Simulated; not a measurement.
# Pb2BrClF2, r2SCAN0: a self-consistent calculation at fixed positions

Program: an electronic-structure code (development build), plane waves with its own PAW datasets. The cell is a crystal's, with a point defect. It was generated, and needn't be a real material.

## Input

Lengths are in Å, energies in eV and positions fractional. Keys for the starting density, mixing and convergence are left out.

```yaml
crystal:
  lattice:
    - [4.183515, -0.175726, 0.056221]
    - [-0.175726, 3.995019, 0.091179]
    - [0.102085, 0.165563, 7.399434]
  atoms:
    - { symbol: Pb, position: [0.999727, 0.505987, 0.188035] }
    - { symbol: Pb, position: [0.520264, 0.981977, 0.806508] }
    - { symbol: Br, position: [0.008797, 0.506043, 0.655221] }
    - { symbol: Cl, position: [0.511551, 0.000455, 0.34917] }
    - { symbol: F, position: [0.489904, 0.503108, 0.004439] }
    - { symbol: F, position: [0.000131, 0.019775, 0.000761] }
kpoints:
  mp_grid: { grid: [3, 3, 2], shift: [0, 0, 0] }
magnetization:
  spin_polarized: false
scf:
  occupations: { method: cold, width: 0.0724 }
hamiltonian:
  pseudopotentials: { kind: paw }
  xc: r2scan0
total_charge: -2
basis:
  ecutwfc: 500
```

## Result

The hybrid ran on the mesh above. Its free energy and density were then corrected to a 4×5×3 mesh, by adding the change that an r2SCAN run showed between the two meshes.

- Free energy: -29315.0509 eV per cell, -4885.8418 eV per atom (its zero depends on the PAW datasets)
- Valence electrons: 58
- k-points at the start of the run: 10
- Spin: not polarised

Electrons near each atom are the smooth valence density's integral over a sphere (radii in Å: Pb 1.40, Br 1.40, Cl 1.28, F 0.96). The spheres may overlap, only waves up to 11 Å⁻¹ are summed, and the values aren't ionic charges.

| Atom | Electrons |
|---|---|
| Pb 1 | 12.03 |
| Pb 2 | 12.08 |
| Br 3 | 6.28 |
| Cl 4 | 6.34 |
| F 5 | 6.80 |
| F 6 | 6.79 |

Long-wave Fourier components of the smooth valence density, as its integral over the cell times exp(-iG·r), in electrons:

| h k l | d, Å | Re | Im |
|---|---|---|---|
| 0 0 1 | 7.391 | 15.4 | -0.11 |
| 1 0 0 | 4.170 | -0.42 | 0.97 |
| 0 1 0 | 3.981 | 0.45 | 0.92 |
| 0 0 2 | 3.696 | -4.13 | -0.22 |
| 1 0 1 | 3.680 | 0.10 | -9.64 |
| 1 0 -1 | 3.586 | 1.34 | 9.40 |
| 0 1 1 | 3.576 | -1.49 | 9.47 |
| 0 1 -1 | 3.438 | -0.02 | -9.76 |
| 1 -1 0 | 3.013 | -10.3 | 2.92 |
| 1 0 2 | 2.808 | -0.49 | -15.5 |
| 1 -1 -1 | 2.804 | 10.5 | 0.90 |
| 1 -1 1 | 2.777 | 7.20 | 1.80 |
| 0 1 2 | 2.774 | -0.58 | 13.3 |
| 1 1 0 | 2.762 | -8.89 | 0.40 |

This state isn't known to be the ground state.
